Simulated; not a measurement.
# Bi3Tl, a composed functional: a self-consistent calculation at fixed positions

Program: an electronic-structure code (development build), plane waves with its own PAW datasets. The cell is a known structure type with other elements put in, then strained and with its atoms displaced. It was generated, and needn't be a real material.

## Input

Lengths are in Å, energies in eV and positions fractional. Keys for the starting density, mixing and convergence are left out.

```yaml
crystal:
  lattice:
    - [4.980305, -0.021027, -0.040491]
    - [-0.021027, 4.624034, 0.072118]
    - [-0.040491, 0.072118, 4.688264]
  atoms:
    - { symbol: Bi, position: [0.993954, 0.510364, 0.526441] }
    - { symbol: Bi, position: [0.493512, 0.987238, 0.500174] }
    - { symbol: Bi, position: [0.504147, 0.512154, 0.01366] }
    - { symbol: Tl, position: [0.991607, 0.999208, 0.99718] }
kpoints:
  mp_grid: { grid: [4, 4, 4], shift: [0.5, 0.5, 0.0] }
magnetization:
  spin_polarized: false
scf:
  occupations: { method: fermi_dirac }
  lower_state_search: "off"
hamiltonian:
  pseudopotentials: { kind: paw }
  xc: { exchange: r2scan, correlation: pbe }
basis:
  ecutwfc: 500
```

## Result

- Free energy: -48683.3128 eV per cell, -12170.8282 eV per atom (its zero depends on the PAW datasets)
- Energy extrapolated to zero smearing: -48683.2828 eV per cell
- Valence electrons: 58
- k-points at the start of the run: 32
- Spin: not polarised

Electrons near each atom are the smooth valence density's integral over a sphere (radii in Å: Bi 1.40, Tl 1.40). The spheres may overlap, only waves up to 11 Å⁻¹ are summed, and the values aren't ionic charges.

| Atom | Electrons |
|---|---|
| Bi 1 | 12.83 |
| Bi 2 | 12.84 |
| Bi 3 | 12.83 |
| Tl 4 | 11.32 |

Long-wave Fourier components of the smooth valence density, as its integral over the cell times exp(-iG·r), in electrons:

| h k l | d, Å | Re | Im |
|---|---|---|---|
| 1 0 0 | 4.980 | -1.46 | 0.80 |
| 0 0 1 | 4.686 | -1.32 | 1.07 |
| 0 1 0 | 4.622 | -1.38 | 2.50 |
| 1 0 -1 | 3.441 | -0.93 | -1.71 |
| 1 -1 0 | 3.402 | -1.07 | 0.26 |
| 1 0 1 | 3.385 | -1.00 | 3.03 |
| 1 1 0 | 3.374 | -1.09 | -1.29 |
| 0 1 1 | 3.343 | -1.19 | -1.12 |
| 0 1 -1 | 3.241 | -1.08 | -0.01 |
| 1 -1 -1 | 2.799 | 27.9 | 2.84 |
| 1 1 1 | 2.753 | 27.4 | -1.39 |
| 1 1 -1 | 2.723 | 27.2 | 1.96 |
| 1 -1 1 | 2.709 | 27.1 | -0.57 |
| 2 0 0 | 2.490 | 24.2 | 1.24 |

This state isn't known to be the ground state.
